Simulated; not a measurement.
# Pd3La, HSE06: a self-consistent calculation at fixed positions

Program: an electronic-structure code (development build), plane waves with its own PAW datasets. The cell is a known structure type with other elements put in, at an estimated volume. It was generated, and needn't be a real material.

## Input

Lengths are in Å, energies in eV and positions fractional. Keys for the starting density, mixing and convergence are left out.

```yaml
crystal:
  lattice:
    - [4.170986, 0.0, 0.0]
    - [0.0, 4.170986, 0.0]
    - [0.0, 0.0, 4.170986]
  atoms:
    - { symbol: Pd, position: [0.0, 0.5, 0.5] }
    - { symbol: Pd, position: [0.5, 0.0, 0.5] }
    - { symbol: Pd, position: [0.5, 0.5, 0.0] }
    - { symbol: La, position: [0.0, 0.0, 0.0] }
kpoints:
  mp_grid: { grid: [3, 3, 3], shift: [0, 0, 0] }
magnetization:
  spin_polarized: false
scf:
  occupations: { method: fermi_dirac }
hamiltonian:
  pseudopotentials: { kind: paw }
  xc: hse06
basis:
  ecutwfc: 420
```

## Result

The hybrid ran on the mesh above. Its free energy and density were then corrected to a 4×4×4 mesh, by adding the change that a PBE run showed between the two meshes.

- Free energy: -27184.1683 eV per cell, -6796.0421 eV per atom (its zero depends on the PAW datasets)
- Valence electrons: 65
- k-points at the start of the run: 4
- Spin: not polarised

Electrons near each atom are the smooth valence density's integral over a sphere (radii in Å: Pd 1.40, La 1.40). The spheres may overlap, only waves up to 11 Å⁻¹ are summed, and the values aren't ionic charges.

| Atom | Electrons |
|---|---|
| Pd 1 | 17.37 |
| Pd 2 | 17.37 |
| Pd 3 | 17.37 |
| La 4 | 8.35 |

Long-wave Fourier components of the smooth valence density, as its integral over the cell times exp(-iG·r), in electrons:

| h k l | d, Å | Re | Im |
|---|---|---|---|
| 0 0 1 | 4.171 | -8.10 | 0.00 |
| 0 1 0 | 4.171 | -8.10 | 0.00 |
| 1 0 0 | 4.171 | -8.10 | 0.00 |
| 0 1 1 | 2.949 | -7.68 | 0.00 |
| 0 1 -1 | 2.949 | -7.68 | 0.00 |
| 1 0 1 | 2.949 | -7.68 | 0.00 |
| 1 0 -1 | 2.949 | -7.68 | 0.00 |
| 1 1 0 | 2.949 | -7.68 | 0.00 |
| 1 -1 0 | 2.949 | -7.68 | 0.00 |
| 1 1 1 | 2.408 | 30.9 | 0.00 |
| 1 1 -1 | 2.408 | 30.9 | 0.00 |
| 1 -1 1 | 2.408 | 30.9 | 0.00 |
| 1 -1 -1 | 2.408 | 30.9 | 0.00 |
| 0 0 2 | 2.086 | 25.3 | 0.00 |

This state isn't known to be the ground state.
